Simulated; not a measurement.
# Ba2Mg2F8, PBE with spin-orbit coupling: a self-consistent calculation at fixed positions

Program: an electronic-structure code (development build), plane waves with its own PAW datasets. The cell matches entry 2104453 of the Crystallography Open Database, at 1.009 times its volume per atom.

## Input

Lengths are in Å, energies in eV and positions fractional. Keys for the starting density, mixing and convergence are left out.

```yaml
crystal:
  lattice:
    - [4.133627, 0.0, 0.0]
    - [2.066814, -7.266186, 0.0]
    - [0.0, 0.0, -5.832778]
  atoms:
    - { symbol: Ba, position: [0.85167, 0.29666, 0.4627] }
    - { symbol: Ba, position: [0.14833, 0.70334, 0.9627] }
    - { symbol: Mg, position: [0.41436, 0.17128, 0.0] }
    - { symbol: Mg, position: [0.58564, 0.82872, 0.5] }
    - { symbol: F, position: [0.30405, 0.3919, 0.195] }
    - { symbol: F, position: [0.69595, 0.6081, 0.695] }
    - { symbol: F, position: [0.33456, 0.33088, 0.7332] }
    - { symbol: F, position: [0.66544, 0.66912, 0.2332] }
    - { symbol: F, position: [0.47498, 0.05004, 0.31] }
    - { symbol: F, position: [0.52502, 0.94996, 0.81] }
    - { symbol: F, position: [0.9213, 0.1574, 0.0083] }
    - { symbol: F, position: [0.0787, 0.8426, 0.5083] }
kpoints:
  mp_grid: { grid: [5, 3, 3], shift: [0.0, 0.5, 0.0] }
magnetization:
  noncollinear: true
  spin_orbit: true
scf:
  occupations: { method: fermi_dirac }
hamiltonian:
  pseudopotentials: { kind: paw_fr }
  xc: pbe
basis:
  ecutwfc: 420
```

## Result

- Free energy: -22245.4284 eV per cell, -1853.7857 eV per atom (its zero depends on the PAW datasets)
- Energy extrapolated to zero smearing: -22245.4284 eV per cell
- Valence electrons: 96
- k-points at the start of the run: 16
- Spin: spinor wavefunctions, with every site's spin moment under 0.01 μB

Electrons near each atom are the smooth valence density's integral over a sphere (radii in Å: Ba 1.40, Mg 1.40, F 0.96). The spheres may overlap, only waves up to 11 Å⁻¹ are summed, and the values aren't ionic charges.

| Atom | Electrons |
|---|---|
| Ba 1 | 7.35 |
| Ba 2 | 7.35 |
| Mg 3 | 9.89 |
| Mg 4 | 9.89 |
| F 5 | 6.75 |
| F 6 | 6.75 |
| F 7 | 6.75 |
| F 8 | 6.75 |
| F 9 | 6.76 |
| F 10 | 6.76 |
| F 11 | 6.73 |
| F 12 | 6.73 |

Long-wave Fourier components of the smooth valence density, as its integral over the cell times exp(-iG·r), in electrons:

| h k l | d, Å | Re | Im |
|---|---|---|---|
| 0 1 0 | 7.266 | 7.20 | 0.00 |
| 0 1 1 | 4.549 | -3.33 | -14.2 |
| 0 1 -1 | 4.549 | 3.33 | -14.2 |
| 1 0 0 | 3.976 | -19.1 | 0.00 |
| 1 1 0 | 3.976 | -19.1 | 0.00 |
| 0 2 0 | 3.633 | -15.0 | 0.00 |
| 1 0 1 | 3.285 | -0.23 | -10.3 |
| 1 0 -1 | 3.285 | 0.23 | -10.3 |
| 1 1 1 | 3.285 | 0.23 | 10.3 |
| 1 1 -1 | 3.285 | -0.23 | 10.3 |
| 1 2 0 | 3.144 | 5.50 | 0.00 |
| 1 -1 0 | 3.144 | 5.50 | 0.00 |
| 0 2 1 | 3.084 | -4.96 | -21.0 |
| 0 2 -1 | 3.084 | 4.96 | -21.0 |

This state isn't known to be the ground state.
